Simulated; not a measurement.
# LaCo2Re2, PBE: a self-consistent calculation at fixed positions

Program: an electronic-structure code (development build), plane waves with its own PAW datasets. The cell is a known structure type with other elements put in, then strained and with its atoms displaced. It was generated, and needn't be a real material.

## Input

Lengths are in Å, energies in eV and positions fractional. Keys for the starting density, mixing and convergence are left out.

```yaml
crystal:
  lattice:
    - [0.002677, 3.879252, 0.004843]
    - [3.880838, 0.002677, -0.000544]
    - [1.942526, 1.934124, -5.476642]
  atoms:
    - { symbol: La, position: [0.998571, 0.98209, 0.009036] }
    - { symbol: Co, position: [0.743384, 0.268055, 0.487717] }
    - { symbol: Co, position: [0.26148, 0.753745, 0.484218] }
    - { symbol: Re, position: [0.376471, 0.362344, 0.249768] }
    - { symbol: Re, position: [0.624264, 0.608266, 0.754616] }
kpoints:
  mp_grid: { grid: [5, 5, 4], shift: [0.5, 0.0, 0.5] }
magnetization:
  spin_polarized: false
scf:
  occupations: { method: fermi_dirac }
  lower_state_search: "off"
hamiltonian:
  pseudopotentials: { kind: paw }
  xc: pbe
basis:
  ecutwfc: 420
```

## Result

- Free energy: -38236.5628 eV per cell, -7647.3126 eV per atom (its zero depends on the PAW datasets)
- Energy extrapolated to zero smearing: -38236.4568 eV per cell
- Valence electrons: 75
- k-points at the start of the run: 50
- Spin: not polarised

Electrons near each atom are the smooth valence density's integral over a sphere (radii in Å: La 1.40, Co 1.39, Re 1.40). The spheres may overlap, only waves up to 11 Å⁻¹ are summed, and the values aren't ionic charges.

| Atom | Electrons |
|---|---|
| La 1 | 8.43 |
| Co 2 | 17.31 |
| Co 3 | 17.30 |
| Re 4 | 13.97 |
| Re 5 | 13.78 |

Long-wave Fourier components of the smooth valence density, as its integral over the cell times exp(-iG·r), in electrons:

| h k l | d, Å | Re | Im |
|---|---|---|---|
| 0 0 1 | 5.479 | -22.4 | -3.16 |
| 1 0 0 | 3.660 | -10.2 | 0.11 |
| 0 1 1 | 3.659 | -6.99 | -0.77 |
| 0 1 0 | 3.658 | -9.93 | -0.62 |
| 1 0 1 | 3.654 | -7.40 | 0.06 |
| 1 1 1 | 2.745 | -5.86 | 1.25 |
| 1 -1 0 | 2.742 | -5.75 | -3.04 |
| 0 0 2 | 2.739 | 12.2 | 4.25 |
| 1 0 -1 | 2.663 | 14.6 | 0.16 |
| 0 1 2 | 2.660 | 11.4 | 0.47 |
| 0 1 -1 | 2.659 | 13.6 | 1.44 |
| 1 0 2 | 2.656 | 12.1 | -0.76 |
| 1 1 0 | 2.456 | 25.2 | -1.53 |
| 1 -1 -1 | 2.454 | 25.0 | -0.91 |

This state isn't known to be the ground state.
